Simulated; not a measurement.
# Y2BaNiO5, r2SCAN +U: a self-consistent calculation at fixed positions

Program: an electronic-structure code (development build), plane waves with its own PAW datasets. The cell is a slab in vacuum. It was generated, and needn't be a real material.

## Input

Lengths are in Å, energies in eV and positions fractional. Keys for the starting density, mixing and convergence are left out.

```yaml
crystal:
  lattice:
    - [3.90273, 0.0, 0.0]
    - [2.186558, -10.13759, 0.0]
    - [0.0, 0.0, 19.57883055]
  atoms:
    - { symbol: "Y", position: [0.347898, 0.373007, 0.49808665] }
    - { symbol: "Y", position: [0.995075, 0.077501, 0.53079098] }
    - { symbol: Ba, position: [0.170509, 0.717363, 0.51493655] }
    - { symbol: Ni, position: [0.540076, 0.958976, 0.43657207] }
    - { symbol: O, position: [0.534704, 0.941477, 0.54498806] }
    - { symbol: O, position: [0.43614, 0.156708, 0.46421382] }
    - { symbol: O, position: [0.75454, 0.512832, 0.48101576] }
    - { symbol: O, position: [0.906021, 0.280459, 0.56585763] }
    - { symbol: O, position: [0.018118, 0.961281, 0.43414238] }
kpoints:
  mp_grid: { grid: [5, 2, 1], shift: [0.5, 0.5, 0.0] }
magnetization:
  spin_polarized: true
scf:
  occupations: { method: fermi_dirac }
hamiltonian:
  pseudopotentials: { kind: paw }
  xc: r2scan
  hubbard:
    projectors: all-electron-ortho-atomic
    sites: [{ species: Ni, l: d, u_eff: 2.23 }]
efield:
  axis: 3
  dipole_correction: true
basis:
  ecutwfc: 500
```

## Result

- Free energy: -22378.8025 eV per cell, -2486.5336 eV per atom (its zero depends on the PAW datasets)
- Energy extrapolated to zero smearing: -22378.8024 eV per cell
- Valence electrons: 80
- k-points at the start of the run: 5
- Spin: collinear
- Total spin moment of the cell: about 2.0 μB

Electrons near each atom are the smooth valence density's integral over a sphere (radii in Å: Y 1.40, Ba 1.40, Ni 1.38, O 0.95). The spheres may overlap, only waves up to 11 Å⁻¹ are summed, and the values aren't ionic charges. The spin moments are the program's own, from other spheres that don't overlap.

| Atom | Electrons | Spin moment, μB |
|---|---|---|
| Y 1 | 8.68 | 0.01 |
| Y 2 | 8.95 | 0.00 |
| Ba 3 | 7.31 | 0.00 |
| Ni 4 | 17.54 | 1.53 |
| O 5 | 5.62 | 0.10 |
| O 6 | 5.65 | 0.09 |
| O 7 | 5.57 | 0.00 |
| O 8 | 5.61 | 0.00 |
| O 9 | 5.70 | 0.02 |

Eigenvalues of the Hubbard occupation matrices (spin up; spin down):

- Ni 4 3d: 0.96 0.99 0.99 1.00 1.00; 0.15 0.19 0.99 0.99 1.00

Long-wave Fourier components of the smooth valence density, as its integral over the cell times exp(-iG·r), in electrons:

| h k l | d, Å | Re | Im |
|---|---|---|---|
| 0 0 1 | 19.579 | -75.8 | -4.49 |
| 0 1 0 | 10.138 | 24.6 | -5.87 |
| 0 0 2 | 9.789 | 64.1 | 8.09 |
| 0 1 1 | 9.002 | -19.2 | -0.51 |
| 0 1 -1 | 9.002 | -25.4 | 11.8 |
| 0 1 2 | 7.042 | 10.5 | 5.73 |
| 0 1 -2 | 7.042 | 21.3 | -16.0 |
| 0 0 3 | 6.526 | -47.4 | -10.1 |
| 0 1 3 | 5.487 | -0.60 | -8.55 |
| 0 1 -3 | 5.487 | -13.1 | 17.3 |
| 0 2 0 | 5.069 | 19.5 | 9.17 |
| 0 2 1 | 4.907 | -15.9 | -16.4 |
| 0 2 -1 | 4.907 | -20.4 | -0.01 |
| 0 0 4 | 4.895 | 28.9 | 10.2 |

This state isn't known to be the ground state.
